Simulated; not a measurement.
# N2SbTh2, HSE06: a self-consistent calculation at fixed positions

Program: an electronic-structure code (development build), plane waves with its own PAW datasets. The cell matches entry 2106251 of the Crystallography Open Database, at 0.991 times its volume per atom.

## Input

Lengths are in Å, energies in eV and positions fractional. Keys for the starting density, mixing and convergence are left out.

```yaml
crystal:
  lattice:
    - [0.0, 4.037412, 0.0]
    - [4.037412, 0.0, 0.0]
    - [2.018706, 2.018706, -6.765582]
  atoms:
    - { symbol: "N", position: [0.25, 0.75, 0.5] }
    - { symbol: "N", position: [0.75, 0.25, 0.5] }
    - { symbol: Sb, position: [0.0, 0.0, 0.0] }
    - { symbol: Th, position: [0.344, 0.344, 0.312] }
    - { symbol: Th, position: [0.656, 0.656, 0.688] }
kpoints:
  mp_grid: { grid: [3, 3, 2], shift: [0, 0, 0] }
magnetization:
  spin_polarized: false
scf:
  occupations: { method: cold, width: 0.0294 }
hamiltonian:
  pseudopotentials: { kind: paw }
  xc: hse06
basis:
  ecutwfc: 420
```

## Result

The hybrid ran on the mesh above. Its free energy and density were then corrected to a 5×5×3 mesh, by adding the change that a PBE run showed between the two meshes.

- Free energy: -33736.0496 eV per cell, -6747.2099 eV per atom (its zero depends on the PAW datasets)
- Valence electrons: 49
- k-points at the start of the run: 8
- Spin: not polarised

Electrons near each atom are the smooth valence density's integral over a sphere (radii in Å: N 1.02, Sb 1.40, Th 1.40). The spheres may overlap, only waves up to 11 Å⁻¹ are summed, and the values aren't ionic charges.

| Atom | Electrons |
|---|---|
| N 1 | 4.96 |
| N 2 | 4.96 |
| Sb 3 | 13.12 |
| Th 4 | 8.58 |
| Th 5 | 8.58 |

Long-wave Fourier components of the smooth valence density, as its integral over the cell times exp(-iG·r), in electrons:

| h k l | d, Å | Re | Im |
|---|---|---|---|
| 0 0 1 | 6.766 | -3.39 | 0.00 |
| 0 1 0 | 3.869 | 4.33 | 0.00 |
| 0 1 1 | 3.869 | 4.33 | 0.00 |
| 1 0 0 | 3.869 | 4.33 | 0.00 |
| 1 0 1 | 3.869 | 4.33 | 0.00 |
| 0 0 2 | 3.383 | 10.8 | 0.00 |
| 0 1 2 | 3.008 | 16.4 | 0.00 |
| 0 1 -1 | 3.008 | 16.4 | 0.00 |
| 1 0 2 | 3.008 | 16.4 | 0.00 |
| 1 0 -1 | 3.008 | 16.4 | 0.00 |
| 1 1 1 | 2.855 | 8.58 | 0.00 |
| 1 -1 0 | 2.855 | 8.59 | 0.00 |
| 1 1 0 | 2.630 | 11.9 | 0.00 |
| 1 1 2 | 2.630 | 11.9 | 0.00 |

This state isn't known to be the ground state.
